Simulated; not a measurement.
# C4Zn2S8, a composed functional: a self-consistent calculation at fixed positions

Program: an electronic-structure code (development build), plane waves with its own PAW datasets. The cell is disordered. It was generated, and needn't be a real material.

## Input

Lengths are in Å, energies in eV and positions fractional. Keys for the starting density, mixing and convergence are left out.

```yaml
crystal:
  lattice:
    - [6.980045, -0.469064, 0.211718]
    - [0.735686, 5.34978, -0.876954]
    - [-0.64648, -0.321097, 6.313614]
  atoms:
    - { symbol: C, position: [0.894723, 0.081978, 0.326264] }
    - { symbol: C, position: [0.579332, 0.16443, 0.330214] }
    - { symbol: C, position: [0.382245, 0.167274, 0.593873] }
    - { symbol: C, position: [0.092873, 0.373732, 0.489183] }
    - { symbol: Zn, position: [0.175501, 0.796965, 0.424835] }
    - { symbol: Zn, position: [0.654586, 0.46943, 0.70106] }
    - { symbol: S, position: [0.014504, 0.293767, 0.834703] }
    - { symbol: S, position: [0.211321, 0.06057, 0.10742] }
    - { symbol: S, position: [0.788213, 0.474178, 0.227511] }
    - { symbol: S, position: [0.820638, 0.879587, 0.610082] }
    - { symbol: S, position: [0.908202, 0.77073, 0.990619] }
    - { symbol: S, position: [0.410813, 0.468168, 0.145465] }
    - { symbol: S, position: [0.281012, 0.644839, 0.805312] }
    - { symbol: S, position: [0.583972, 0.050142, 0.926689] }
kpoints:
  mp_grid: { grid: [3, 4, 3], shift: [0.5, 0.0, 0.0] }
magnetization:
  spin_polarized: false
scf:
  occupations: { method: gaussian, width: 0.0986 }
  lower_state_search: "off"
hamiltonian:
  pseudopotentials: { kind: paw }
  xc: { exchange: { pbe: 0.11, slater: 0.89 }, correlation: vwn5 }
basis:
  ecutwfc: 420
```

## Result

- Free energy: -14468.9453 eV per cell, -1033.4961 eV per atom (its zero depends on the PAW datasets)
- Energy extrapolated to zero smearing: -14468.9248 eV per cell
- Valence electrons: 88
- k-points at the start of the run: 19
- Spin: not polarised

Electrons near each atom are the smooth valence density's integral over a sphere (radii in Å: C 1.06, Zn 1.40, S 1.32). The spheres may overlap, only waves up to 11 Å⁻¹ are summed, and the values aren't ionic charges.

| Atom | Electrons |
|---|---|
| C 1 | 3.10 |
| C 2 | 3.07 |
| C 3 | 3.02 |
| C 4 | 3.04 |
| Zn 5 | 10.89 |
| Zn 6 | 10.86 |
| S 7 | 4.95 |
| S 8 | 4.96 |
| S 9 | 4.93 |
| S 10 | 4.98 |
| S 11 | 5.01 |
| S 12 | 4.98 |
| S 13 | 4.96 |
| S 14 | 4.93 |

Long-wave Fourier components of the smooth valence density, as its integral over the cell times exp(-iG·r), in electrons:

| h k l | d, Å | Re | Im |
|---|---|---|---|
| 1 0 0 | 6.974 | 3.00 | 0.54 |
| 0 0 1 | 6.186 | -5.40 | 3.59 |
| 0 1 0 | 5.327 | -3.84 | 0.49 |
| 1 0 -1 | 4.761 | 4.17 | 8.01 |
| 0 1 -1 | 4.561 | -0.99 | 4.67 |
| 1 0 1 | 4.506 | -10.8 | -1.82 |
| 1 1 0 | 4.339 | 12.3 | 1.67 |
| 1 -1 0 | 4.135 | -1.13 | -13.6 |
| 1 1 -1 | 3.972 | -11.2 | 1.81 |
| 1 -1 1 | 3.679 | 2.35 | 8.81 |
| 0 1 1 | 3.660 | 0.58 | -11.5 |
| 2 0 0 | 3.487 | -8.57 | -9.08 |
| 1 1 1 | 3.243 | -3.61 | -3.01 |
| 1 -1 -1 | 3.239 | 5.46 | 1.47 |

This state isn't known to be the ground state.
